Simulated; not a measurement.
# Cd6Lu2, PBE: a self-consistent calculation at fixed positions

Program: an electronic-structure code (development build), plane waves with its own PAW datasets. The cell matches entry 1524111 of the Crystallography Open Database, at 1.032 times its volume per atom.

## Input

Lengths are in Å, energies in eV and positions fractional. Keys for the starting density, mixing and convergence are left out.

```yaml
crystal:
  lattice:
    - [3.607408, 5.313601, 0.0]
    - [3.607408, -5.313601, 0.0]
    - [0.0, 0.0, -4.820993]
  atoms:
    - { symbol: Cd, position: [0.3079, 0.1179, 0.75] }
    - { symbol: Cd, position: [0.6921, 0.8821, 0.25] }
    - { symbol: Cd, position: [0.1179, 0.3079, 0.25] }
    - { symbol: Cd, position: [0.8821, 0.6921, 0.75] }
    - { symbol: Lu, position: [0.3679, 0.6321, 0.75] }
    - { symbol: Lu, position: [0.6321, 0.3679, 0.25] }
    - { symbol: Cd, position: [0.8249, 0.1751, 0.75] }
    - { symbol: Cd, position: [0.1751, 0.8249, 0.25] }
kpoints:
  mp_grid: { grid: [3, 3, 4], shift: [0.0, 0.0, 0.0] }
magnetization:
  spin_polarized: false
scf:
  occupations: { method: gaussian, width: 0.14 }
  lower_state_search: "off"
hamiltonian:
  pseudopotentials: { kind: paw }
  xc: pbe
basis:
  ecutwfc: 420
```

## Result

- Free energy: -78993.3447 eV per cell, -9874.1681 eV per atom (its zero depends on the PAW datasets)
- Energy extrapolated to zero smearing: -78993.3306 eV per cell
- Valence electrons: 170
- k-points at the start of the run: 12
- Spin: not polarised

Electrons near each atom are the smooth valence density's integral over a sphere (radii in Å: Cd 1.40, Lu 1.40). The spheres may overlap, only waves up to 11 Å⁻¹ are summed, and the values aren't ionic charges.

| Atom | Electrons |
|---|---|
| Cd 1 | 18.80 |
| Cd 2 | 18.80 |
| Cd 3 | 18.80 |
| Cd 4 | 18.80 |
| Lu 5 | 22.77 |
| Lu 6 | 22.77 |
| Cd 7 | 18.79 |
| Cd 8 | 18.79 |

Long-wave Fourier components of the smooth valence density, as its integral over the cell times exp(-iG·r), in electrons:

| h k l | d, Å | Re | Im |
|---|---|---|---|
| 0 1 0 | 5.969 | -0.21 | 0.00 |
| 1 0 0 | 5.969 | -0.21 | 0.00 |
| 1 -1 0 | 5.314 | 1.29 | 0.00 |
| 0 1 1 | 3.751 | -8.93 | 0.00 |
| 0 1 -1 | 3.751 | 8.93 | 0.00 |
| 1 0 1 | 3.751 | 8.93 | 0.00 |
| 1 0 -1 | 3.751 | -8.93 | 0.00 |
| 1 1 0 | 3.607 | 14.0 | 0.00 |
| 1 -1 1 | 3.570 | -5.83 | 0.00 |
| 1 -1 -1 | 3.570 | 5.83 | 0.00 |
| 1 -2 0 | 3.180 | -2.42 | 0.00 |
| 2 -1 0 | 3.180 | -2.42 | 0.00 |
| 0 2 0 | 2.985 | -36.5 | 0.00 |
| 2 0 0 | 2.985 | -36.5 | 0.00 |

This state isn't known to be the ground state.
